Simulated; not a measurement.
# Ti2F6, r2SCAN: a self-consistent calculation at fixed positions

Program: an electronic-structure code (development build), plane waves with its own PAW datasets. The cell is a known structure type with other elements put in, at an estimated volume. It was generated, and needn't be a real material.

## Input

Lengths are in Å, energies in eV and positions fractional. Keys for the starting density, mixing and convergence are left out.

```yaml
crystal:
  lattice:
    - [4.0085062, 0.0, 0.0]
    - [0.0, 4.0085062, 0.0]
    - [0.0, 0.0, 8.0170124]
  atoms:
    - { symbol: Ti, position: [0.0, 0.0, 0.0], spin: 1.0 }
    - { symbol: Ti, position: [0.0, 0.0, 0.5], spin: 1.0 }
    - { symbol: F, position: [0.5, 0.0, 0.0] }
    - { symbol: F, position: [0.5, 0.0, 0.5] }
    - { symbol: F, position: [0.0, 0.5, 0.0] }
    - { symbol: F, position: [0.0, 0.5, 0.5] }
    - { symbol: F, position: [0.0, 0.0, 0.25] }
    - { symbol: F, position: [0.0, 0.0, 0.75] }
kpoints:
  mp_grid: { grid: [5, 5, 3], shift: [0.0, 0.0, 0.5] }
magnetization:
  spin_polarized: true
scf:
  occupations: { method: fermi_dirac, width: 0.0885 }
hamiltonian:
  pseudopotentials: { kind: paw }
  xc: r2scan
basis:
  ecutwfc: 500
```

## Result

- Free energy: -9878.8754 eV per cell, -1234.8594 eV per atom (its zero depends on the PAW datasets)
- Energy extrapolated to zero smearing: -9878.8326 eV per cell
- Valence electrons: 66
- k-points at the start of the run: 38 (the crystal's symmetry wasn't imposed)
- Spin: collinear
- Total spin moment of the cell: about 2.0 μB

Electrons near each atom are the smooth valence density's integral over a sphere (radii in Å: Ti 1.40, F 0.96). The spheres may overlap, only waves up to 11 Å⁻¹ are summed, and the values aren't ionic charges. The spin moments are the program's own, from other spheres that don't overlap.

| Atom | Electrons | Spin moment, μB |
|---|---|---|
| Ti 1 | 11.22 | 0.75 |
| Ti 2 | 11.22 | 0.75 |
| F 3 | 6.76 | -0.01 |
| F 4 | 6.76 | -0.01 |
| F 5 | 6.76 | -0.01 |
| F 6 | 6.76 | -0.01 |
| F 7 | 6.76 | 0.00 |
| F 8 | 6.76 | 0.00 |

Long-wave Fourier components of the smooth valence density, as its integral over the cell times exp(-iG·r), in electrons:

| h k l | d, Å | Re | Im |
|---|---|---|---|
| 0 0 2 | 4.008 | 29.2 | 0.00 |
| 0 1 0 | 4.008 | 29.3 | 0.00 |
| 1 0 0 | 4.008 | 29.3 | 0.00 |
| 0 1 2 | 2.834 | 2.98 | 0.00 |
| 0 1 -2 | 2.834 | 2.98 | 0.00 |
| 1 0 2 | 2.834 | 2.98 | 0.00 |
| 1 0 -2 | 2.834 | 2.98 | 0.00 |
| 1 1 0 | 2.834 | 3.02 | 0.00 |
| 1 -1 0 | 2.834 | 3.02 | 0.00 |
| 1 1 1 | 2.672 | 0.12 | 0.00 |
| 1 1 -1 | 2.672 | 0.12 | 0.00 |
| 1 -1 1 | 2.672 | -0.12 | 0.00 |
| 1 -1 -1 | 2.672 | -0.12 | 0.00 |
| 1 1 2 | 2.314 | -16.2 | 0.00 |

This state isn't known to be the ground state.
